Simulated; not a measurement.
# Tl4Ca2O8, a composed functional: a self-consistent calculation at fixed positions

Program: an electronic-structure code (development build), plane waves with its own PAW datasets. The cell is strained, with displaced atoms. It was generated, and needn't be a real material.

## Input

Lengths are in Å, energies in eV and positions fractional. Keys for the starting density, mixing and convergence are left out.

```yaml
crystal:
  lattice:
    - [3.424638, -0.018117, 0.011631]
    - [1.742342, -5.653992, 0.087461]
    - [-0.036649, 0.155247, -10.825631]
  atoms:
    - { symbol: Tl, position: [0.334942, 0.274394, 0.919607] }
    - { symbol: Tl, position: [0.722223, 0.728617, 0.405525] }
    - { symbol: Tl, position: [0.621428, 0.753944, 0.082052] }
    - { symbol: Tl, position: [0.364314, 0.255086, 0.58549] }
    - { symbol: Ca, position: [0.078687, 0.832164, 0.743426] }
    - { symbol: Ca, position: [0.904602, 0.225332, 0.239807] }
    - { symbol: O, position: [0.328201, 0.416764, 0.372216] }
    - { symbol: O, position: [0.681092, 0.585989, 0.878818] }
    - { symbol: O, position: [0.710493, 0.552789, 0.620636] }
    - { symbol: O, position: [0.25321, 0.411907, 0.133734] }
    - { symbol: O, position: [0.959646, 0.017323, 0.012467] }
    - { symbol: O, position: [0.077088, 0.970477, 0.516897] }
    - { symbol: O, position: [0.475527, 0.055764, 0.743124] }
    - { symbol: O, position: [0.525062, 0.917452, 0.258058] }
kpoints:
  mp_grid: { grid: [6, 3, 2], shift: [0.0, 0.0, 0.5] }
magnetization:
  spin_polarized: false
scf:
  occupations: { method: cold, width: 0.2633 }
  lower_state_search: "off"
hamiltonian:
  pseudopotentials: { kind: paw }
  xc: { exchange: pbe, correlation: lda }
basis:
  ecutwfc: 420
```

## Result

- Free energy: -54435.1190 eV per cell, -3888.2228 eV per atom (its zero depends on the PAW datasets)
- Energy extrapolated to zero smearing: -54435.1190 eV per cell
- Valence electrons: 120
- k-points at the start of the run: 18
- Spin: not polarised

Electrons near each atom are the smooth valence density's integral over a sphere (radii in Å: Tl 1.40, Ca 1.40, O 0.95). The spheres may overlap, only waves up to 11 Å⁻¹ are summed, and the values aren't ionic charges.

| Atom | Electrons |
|---|---|
| Tl 1 | 11.13 |
| Tl 2 | 11.30 |
| Tl 3 | 11.23 |
| Tl 4 | 11.25 |
| Ca 5 | 8.66 |
| Ca 6 | 8.58 |
| O 7 | 5.55 |
| O 8 | 5.50 |
| O 9 | 5.50 |
| O 10 | 5.56 |
| O 11 | 5.56 |
| O 12 | 5.56 |
| O 13 | 5.75 |
| O 14 | 5.74 |

Long-wave Fourier components of the smooth valence density, as its integral over the cell times exp(-iG·r), in electrons:

| h k l | d, Å | Re | Im |
|---|---|---|---|
| 0 0 1 | 10.822 | 0.15 | -1.03 |
| 0 1 0 | 5.643 | 3.56 | -0.71 |
| 0 0 2 | 5.411 | 3.40 | -3.29 |
| 0 1 -1 | 5.064 | -2.63 | -4.31 |
| 0 1 1 | 4.946 | 3.26 | 1.69 |
| 0 1 -2 | 3.963 | -2.06 | 4.00 |
| 0 1 2 | 3.851 | -7.28 | -4.00 |
| 0 0 3 | 3.607 | 3.34 | 1.78 |
| 1 1 0 | 3.287 | -17.8 | -0.97 |
| 1 0 0 | 3.267 | -11.2 | -0.09 |
| 1 1 -1 | 3.158 | 5.44 | -4.74 |
| 1 1 1 | 3.132 | -5.48 | 1.37 |
| 1 0 1 | 3.130 | 6.73 | -0.17 |
| 1 0 -1 | 3.126 | -8.32 | 1.90 |

This state isn't known to be the ground state.
